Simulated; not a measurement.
# Re2Cl4, PBE: a self-consistent calculation at fixed positions

Program: an electronic-structure code (development build), plane waves with its own PAW datasets. The cell is a known structure type with other elements put in, then strained and with its atoms displaced. It was generated, and needn't be a real material.

## Input

Lengths are in Å, energies in eV and positions fractional. Keys for the starting density, mixing and convergence are left out.

```yaml
crystal:
  lattice:
    - [3.583769, -0.001998, -0.000433]
    - [-0.001998, 3.582601, -0.003006]
    - [-0.001249, -0.008669, 10.395586]
  atoms:
    - { symbol: Re, position: [0.035018, 0.014163, 0.003591] }
    - { symbol: Re, position: [0.503177, 0.517956, 0.50458] }
    - { symbol: Cl, position: [0.989446, 0.452407, 0.153721] }
    - { symbol: Cl, position: [0.95401, 0.481222, 0.646293] }
    - { symbol: Cl, position: [0.494601, 0.025226, 0.390656] }
    - { symbol: Cl, position: [0.490449, 0.006657, 0.858476] }
kpoints:
  mp_grid: { grid: [5, 5, 2], shift: [0.5, 0.5, 0.5] }
magnetization:
  spin_polarized: false
scf:
  occupations: { method: fermi_dirac }
  lower_state_search: "off"
hamiltonian:
  pseudopotentials: { kind: paw }
  xc: pbe
basis:
  ecutwfc: 420
```

## Result

- Free energy: -26050.4988 eV per cell, -4341.7498 eV per atom (its zero depends on the PAW datasets)
- Energy extrapolated to zero smearing: -26050.4007 eV per cell
- Valence electrons: 58
- k-points at the start of the run: 25
- Spin: not polarised

Electrons near each atom are the smooth valence density's integral over a sphere (radii in Å: Re 1.40, Cl 1.28). The spheres may overlap, only waves up to 11 Å⁻¹ are summed, and the values aren't ionic charges.

| Atom | Electrons |
|---|---|
| Re 1 | 13.61 |
| Re 2 | 14.08 |
| Cl 3 | 6.35 |
| Cl 4 | 6.41 |
| Cl 5 | 6.66 |
| Cl 6 | 6.37 |

Long-wave Fourier components of the smooth valence density, as its integral over the cell times exp(-iG·r), in electrons:

| h k l | d, Å | Re | Im |
|---|---|---|---|
| 0 0 1 | 10.396 | -1.16 | 0.85 |
| 0 0 2 | 5.198 | 20.5 | -0.91 |
| 1 0 0 | 3.584 | -0.45 | -0.79 |
| 0 1 0 | 3.583 | 0.02 | -2.40 |
| 0 0 3 | 3.465 | -1.95 | -1.04 |
| 0 1 -1 | 3.389 | 18.9 | -2.02 |
| 1 0 -1 | 3.388 | 19.3 | -1.55 |
| 1 0 1 | 3.388 | 18.0 | -4.05 |
| 0 1 1 | 3.385 | 17.0 | -1.71 |
| 0 1 -2 | 2.952 | 2.59 | -12.3 |
| 1 0 -2 | 2.951 | -3.59 | 10.9 |
| 1 0 2 | 2.950 | -0.89 | -14.7 |
| 0 1 2 | 2.947 | 1.34 | 13.4 |
| 0 0 4 | 2.599 | 4.43 | 1.81 |

This state isn't known to be the ground state.
